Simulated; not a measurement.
# Ni2HoSi2, PBE: a self-consistent calculation at fixed positions

Program: an electronic-structure code (development build), plane waves with its own PAW datasets. The cell is strained, with displaced atoms. It was generated, and needn't be a real material.

## Input

Lengths are in Å, energies in eV and positions fractional. Keys for the starting density, mixing and convergence are left out.

```yaml
crystal:
  lattice:
    - [0.03086, 3.92095, -0.010491]
    - [3.98232, 0.03086, -0.007392]
    - [2.015532, 1.988595, -4.685112]
  atoms:
    - { symbol: Ni, position: [0.775573, 0.237542, 0.511285] }
    - { symbol: Ni, position: [0.208869, 0.738231, 0.520797] }
    - { symbol: Ho, position: [0.028404, 0.987796, 0.98766] }
    - { symbol: Si, position: [0.340133, 0.398792, 0.21484] }
    - { symbol: Si, position: [0.644458, 0.622452, 0.767227] }
kpoints:
  mp_grid: { grid: [5, 5, 4], shift: [0.5, 0.0, 0.0] }
magnetization:
  spin_polarized: false
scf:
  occupations: { method: fermi_dirac }
  lower_state_search: "off"
hamiltonian:
  pseudopotentials: { kind: paw }
  xc: pbe
basis:
  ecutwfc: 420
```

## Result

- Free energy: -24270.7314 eV per cell, -4854.1463 eV per atom (its zero depends on the PAW datasets)
- Energy extrapolated to zero smearing: -24270.3737 eV per cell
- Valence electrons: 65
- k-points at the start of the run: 51
- Spin: not polarised

Electrons near each atom are the smooth valence density's integral over a sphere (radii in Å: Ni 1.38, Ho 1.40, Si 1.40). The spheres may overlap, only waves up to 11 Å⁻¹ are summed, and the values aren't ionic charges.

| Atom | Electrons |
|---|---|
| Ni 1 | 18.04 |
| Ni 2 | 18.02 |
| Ho 3 | 19.08 |
| Si 4 | 3.95 |
| Si 5 | 4.16 |

Long-wave Fourier components of the smooth valence density, as the integral over the cell of the density times exp(-iG·r), in electrons:

| h k l | d, Å | Re | Im |
|---|---|---|---|
| 0 0 1 | 4.676 | -13.8 | 4.59 |
| 0 1 1 | 3.669 | 11.5 | 2.42 |
| 0 1 0 | 3.659 | 12.7 | 1.38 |
| 1 0 1 | 3.623 | 6.77 | -1.61 |
| 1 0 0 | 3.609 | 19.2 | -2.51 |
| 1 1 1 | 2.816 | -11.3 | -0.89 |
| 1 -1 0 | 2.772 | -11.6 | -2.33 |
| 0 1 2 | 2.459 | 13.3 | 2.48 |
| 0 1 -1 | 2.450 | 12.7 | 0.06 |
| 1 0 2 | 2.446 | 15.3 | -0.81 |
| 1 0 -1 | 2.434 | 6.03 | -3.78 |
| 1 1 2 | 2.419 | 35.6 | -1.17 |
| 1 1 0 | 2.405 | 34.5 | 1.78 |
| 1 -1 1 | 2.386 | 34.7 | -4.91 |

This state isn't known to be the ground state. Spin polarisation was switched off, and a magnetic state may lie much lower.
